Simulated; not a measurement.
# Au6In2, r2SCAN: a self-consistent calculation at fixed positions

Program: an electronic-structure code (development build), plane waves with its own PAW datasets. The cell is strained, with displaced atoms. It was generated, and needn't be a real material.

## Input

Lengths are in Å, energies in eV and positions fractional. Keys for the starting density, mixing and convergence are left out.

```yaml
crystal:
  lattice:
    - [5.906327, -0.053262, -0.009519]
    - [-0.043108, 4.686022, 0.022552]
    - [-0.00839, 0.024558, 5.120211]
  atoms:
    - { symbol: Au, position: [0.988674, 0.488084, 0.663576] }
    - { symbol: Au, position: [0.512133, 0.972733, 0.301634] }
    - { symbol: In, position: [0.977855, 0.059113, 0.278325] }
    - { symbol: In, position: [0.514024, 0.484985, 0.691289] }
    - { symbol: Au, position: [0.251632, 0.00771, 0.84094] }
    - { symbol: Au, position: [0.757198, 0.976253, 0.812485] }
    - { symbol: Au, position: [0.798893, 0.570938, 0.190777] }
    - { symbol: Au, position: [0.263112, 0.487039, 0.202478] }
kpoints:
  mp_grid: { grid: [3, 4, 4], shift: [0.5, 0.5, 0.0] }
magnetization:
  spin_polarized: false
scf:
  occupations: { method: gaussian, width: 0.1057 }
  lower_state_search: "off"
hamiltonian:
  pseudopotentials: { kind: paw }
  xc: r2scan
basis:
  ecutwfc: 500
```

## Result

- Free energy: -90204.4305 eV per cell, -11275.5538 eV per atom (its zero depends on the PAW datasets)
- Energy extrapolated to zero smearing: -90204.4237 eV per cell
- Valence electrons: 140
- k-points at the start of the run: 24
- Spin: not polarised

Electrons near each atom are the smooth valence density's integral over a sphere (radii in Å: Au 1.40, In 1.40). The spheres may overlap, only waves up to 11 Å⁻¹ are summed, and the values aren't ionic charges.

| Atom | Electrons |
|---|---|
| Au 1 | 17.97 |
| Au 2 | 17.98 |
| In 3 | 11.72 |
| In 4 | 11.49 |
| Au 5 | 17.91 |
| Au 6 | 18.02 |
| Au 7 | 18.13 |
| Au 8 | 17.98 |

Long-wave Fourier components of the smooth valence density, as its integral over the cell times exp(-iG·r), in electrons:

| h k l | d, Å | Re | Im |
|---|---|---|---|
| 1 0 0 | 5.906 | 4.18 | 4.20 |
| 0 0 1 | 5.120 | 6.25 | -3.94 |
| 0 1 0 | 4.685 | 0.56 | 3.79 |
| 1 0 -1 | 3.874 | 1.68 | -8.48 |
| 1 0 1 | 3.863 | -1.15 | 2.76 |
| 1 -1 0 | 3.703 | -3.31 | 5.85 |
| 1 1 0 | 3.638 | -21.2 | -1.59 |
| 0 1 1 | 3.473 | 11.9 | 10.3 |
| 0 1 -1 | 3.440 | 4.52 | -4.75 |
| 1 -1 -1 | 3.014 | 1.05 | -4.20 |
| 1 -1 1 | 2.987 | 15.2 | -3.56 |
| 1 1 1 | 2.974 | 2.96 | 6.69 |
| 1 1 -1 | 2.958 | 0.96 | -6.64 |
| 2 0 0 | 2.953 | -6.61 | 10.5 |

This state isn't known to be the ground state.
